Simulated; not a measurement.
# NaFeRb2F6, r2SCAN: a self-consistent calculation at fixed positions

Program: an electronic-structure code (development build), plane waves with its own PAW datasets. The cell is a known structure type with other elements put in, at an estimated volume. It was generated, and needn't be a real material.

## Input

Lengths are in Å, energies in eV and positions fractional. Keys for the starting density, mixing and convergence are left out.

```yaml
crystal:
  lattice:
    - [0.0, 4.26666689, 4.26666689]
    - [4.26666689, 0.0, 4.26666689]
    - [4.26666689, 4.26666689, 0.0]
  atoms:
    - { symbol: Na, position: [0.5, 0.5, 0.5] }
    - { symbol: Fe, position: [0.0, 0.0, 0.0] }
    - { symbol: Rb, position: [0.25, 0.25, 0.25] }
    - { symbol: Rb, position: [0.75, 0.75, 0.75] }
    - { symbol: F, position: [0.766, 0.234, 0.234] }
    - { symbol: F, position: [0.234, 0.766, 0.234] }
    - { symbol: F, position: [0.234, 0.766, 0.766] }
    - { symbol: F, position: [0.766, 0.234, 0.766] }
    - { symbol: F, position: [0.234, 0.234, 0.766] }
    - { symbol: F, position: [0.766, 0.766, 0.234] }
kpoints:
  mp_grid: { grid: [4, 4, 4], shift: [0.0, 0.0, 0.0] }
magnetization:
  spin_polarized: false
scf:
  occupations: { method: gaussian, width: 0.0181 }
  lower_state_search: "off"
hamiltonian:
  pseudopotentials: { kind: paw }
  xc: r2scan
basis:
  ecutwfc: 500
```

## Result

- Free energy: -17398.2679 eV per cell, -1739.8268 eV per atom (its zero depends on the PAW datasets)
- Energy extrapolated to zero smearing: -17398.2634 eV per cell
- Valence electrons: 85
- k-points at the start of the run: 8
- Spin: not polarised

Electrons near each atom are the smooth valence density's integral over a sphere (radii in Å: Na 1.40, Fe 1.40, Rb 1.40, F 0.96). The spheres may overlap, only waves up to 11 Å⁻¹ are summed, and the values aren't ionic charges.

| Atom | Electrons |
|---|---|
| Na 1 | 8.42 |
| Fe 2 | 15.74 |
| Rb 3 | 7.46 |
| Rb 4 | 7.46 |
| F 5 | 6.70 |
| F 6 | 6.70 |
| F 7 | 6.70 |
| F 8 | 6.70 |
| F 9 | 6.70 |
| F 10 | 6.70 |

Long-wave Fourier components of the smooth valence density, as its integral over the cell times exp(-iG·r), in electrons:

| h k l | d, Å | Re | Im |
|---|---|---|---|
| 0 0 1 | 4.927 | 9.75 | 0.00 |
| 0 1 0 | 4.927 | 9.75 | 0.00 |
| 1 0 0 | 4.927 | 9.75 | 0.00 |
| 1 1 1 | 4.927 | 9.75 | 0.00 |
| 0 1 1 | 4.267 | 21.6 | 0.00 |
| 1 0 1 | 4.267 | 21.6 | 0.00 |
| 1 1 0 | 4.267 | 21.6 | 0.00 |
| 0 1 -1 | 3.017 | 15.7 | 0.00 |
| 1 0 -1 | 3.017 | 15.7 | 0.00 |
| 1 1 2 | 3.017 | 15.7 | 0.00 |
| 1 2 1 | 3.017 | 15.7 | 0.00 |
| 1 -1 0 | 3.017 | 15.7 | 0.00 |
| 2 1 1 | 3.017 | 15.7 | 0.00 |
| 0 1 2 | 2.573 | 3.01 | 0.00 |

This state isn't known to be the ground state.
